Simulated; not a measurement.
# SrSnAg2Se4, r2SCAN with spin-orbit coupling: a self-consistent calculation at fixed positions

Program: an electronic-structure code (development build), plane waves with its own PAW datasets. The cell is a known structure type with other elements put in, then strained and with its atoms displaced. It was generated, and needn't be a real material.

## Input

Lengths are in Å, energies in eV and positions fractional. Keys for the starting density, mixing and convergence are left out.

```yaml
crystal:
  lattice:
    - [-3.603041, 3.760572, 4.128763]
    - [3.523183, -3.753983, 4.054685]
    - [3.706479, 3.852125, -4.122837]
  atoms:
    - { symbol: Sr, position: [0.001162, 0.055954, 0.973096] }
    - { symbol: Sn, position: [0.519014, 0.494546, 0.993265] }
    - { symbol: Ag, position: [0.719437, 0.210672, 0.469986] }
    - { symbol: Ag, position: [0.316034, 0.824013, 0.515754] }
    - { symbol: Se, position: [0.588233, 0.537154, 0.399134] }
    - { symbol: Se, position: [0.140167, 0.147048, 0.596138] }
    - { symbol: Se, position: [0.513932, 0.91275, 0.086236] }
    - { symbol: Se, position: [0.855798, 0.451696, 0.014456] }
kpoints:
  mp_grid: { grid: [3, 4, 4], shift: [0.5, 0.0, 0.0] }
magnetization:
  noncollinear: true
  spin_orbit: true
scf:
  occupations: { method: fermi_dirac }
hamiltonian:
  pseudopotentials: { kind: paw_fr }
  xc: r2scan
basis:
  ecutwfc: 500
```

## Result

- Free energy: -46675.0916 eV per cell, -5834.3865 eV per atom (its zero depends on the PAW datasets)
- Energy extrapolated to zero smearing: -46675.0913 eV per cell
- Valence electrons: 126
- k-points at the start of the run: 26
- Spin: spinor wavefunctions, with every site's spin moment under 0.01 μB

Electrons near each atom are the smooth valence density's integral over a sphere (radii in Å: Sr 1.40, Sn 1.40, Ag 1.40, Se 1.40). The spheres may overlap, only waves up to 11 Å⁻¹ are summed, and the values aren't ionic charges.

| Atom | Electrons |
|---|---|
| Sr 1 | 7.92 |
| Sn 2 | 12.50 |
| Ag 3 | 18.32 |
| Ag 4 | 17.88 |
| Se 5 | 15.10 |
| Se 6 | 15.10 |
| Se 7 | 15.42 |
| Se 8 | 15.25 |

Long-wave Fourier components of the smooth valence density, as its integral over the cell times exp(-iG·r), in electrons:

| h k l | d, Å | Re | Im |
|---|---|---|---|
| 1 0 0 | 5.578 | -22.4 | 11.3 |
| 0 1 -1 | 5.567 | -22.8 | -1.82 |
| 1 0 -1 | 5.469 | -12.2 | -3.85 |
| 0 1 0 | 5.366 | 0.33 | -8.96 |
| 0 0 1 | 5.313 | -11.0 | -8.59 |
| 1 -1 0 | 5.171 | -10.5 | -2.59 |
| 1 1 -1 | 4.091 | -26.9 | 3.90 |
| 1 -1 1 | 3.805 | 5.35 | 11.2 |
| 1 -1 -1 | 3.613 | 4.06 | -6.17 |
| 1 1 -2 | 3.262 | 37.8 | -51.7 |
| 2 0 -1 | 3.232 | 40.3 | 27.0 |
| 1 1 0 | 3.222 | 24.7 | -42.0 |
| 0 2 -1 | 3.185 | 32.2 | 30.1 |
| 0 1 -2 | 3.152 | -3.62 | 17.5 |

This state isn't known to be the ground state.
